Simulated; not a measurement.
# PtCrS2, PBE: a self-consistent calculation at fixed positions

Program: an electronic-structure code (development build), plane waves with its own PAW datasets. The cell is a known structure type with other elements put in, then strained and with its atoms displaced. It was generated, and needn't be a real material.

## Input

Lengths are in Å, energies in eV and positions fractional. Keys for the starting density, mixing and convergence are left out.

```yaml
crystal:
  lattice:
    - [1.720878, 2.95972, 0.004548]
    - [-1.6993, 2.947262, 0.006661]
    - [-0.011253, -1.956556, 6.814438]
  atoms:
    - { symbol: Pt, position: [0.0997, 0.147004, 0.417205] }
    - { symbol: Cr, position: [0.014237, 0.01293, 0.009266] }
    - { symbol: S, position: [0.289012, 0.24802, 0.785011] }
    - { symbol: S, position: [0.749177, 0.712857, 0.168248] }
kpoints:
  mp_grid: { grid: [6, 6, 3], shift: [0.0, 0.0, 0.0] }
magnetization:
  spin_polarized: false
scf:
  occupations: { method: fermi_dirac }
  lower_state_search: "off"
hamiltonian:
  pseudopotentials: { kind: paw }
  xc: pbe
basis:
  ecutwfc: 420
```

## Result

- Free energy: -17705.1446 eV per cell, -4426.2861 eV per atom (its zero depends on the PAW datasets)
- Energy extrapolated to zero smearing: -17705.0531 eV per cell
- Valence electrons: 44
- k-points at the start of the run: 56
- Spin: not polarised

Electrons near each atom are the smooth valence density's integral over a sphere (radii in Å: Pt 1.40, Cr 1.40, S 1.32). The spheres may overlap, only waves up to 11 Å⁻¹ are summed, and the values aren't ionic charges.

| Atom | Electrons |
|---|---|
| Pt 1 | 16.77 |
| Cr 2 | 13.77 |
| S 3 | 5.28 |
| S 4 | 5.68 |

Long-wave Fourier components of the smooth valence density, as its integral over the cell times exp(-iG·r), in electrons:

| h k l | d, Å | Re | Im |
|---|---|---|---|
| 0 0 1 | 6.818 | 2.28 | -8.19 |
| 0 0 2 | 3.409 | 11.7 | 7.90 |
| 1 0 0 | 2.939 | 17.2 | -6.94 |
| 1 1 -1 | 2.922 | 13.5 | 8.31 |
| 0 1 0 | 2.921 | 15.0 | -9.23 |
| 1 0 -1 | 2.851 | 0.48 | 10.3 |
| 1 1 0 | 2.840 | 4.62 | -11.8 |
| 0 1 -1 | 2.833 | 3.27 | 10.1 |
| 1 0 1 | 2.569 | 2.37 | -0.19 |
| 0 1 1 | 2.559 | 2.92 | 3.27 |
| 1 1 -2 | 2.553 | 3.56 | -6.14 |
| 1 0 -2 | 2.402 | 5.36 | -7.38 |
| 1 1 1 | 2.399 | 1.45 | 5.13 |
| 0 1 -2 | 2.390 | 2.75 | -7.15 |

This state isn't known to be the ground state.
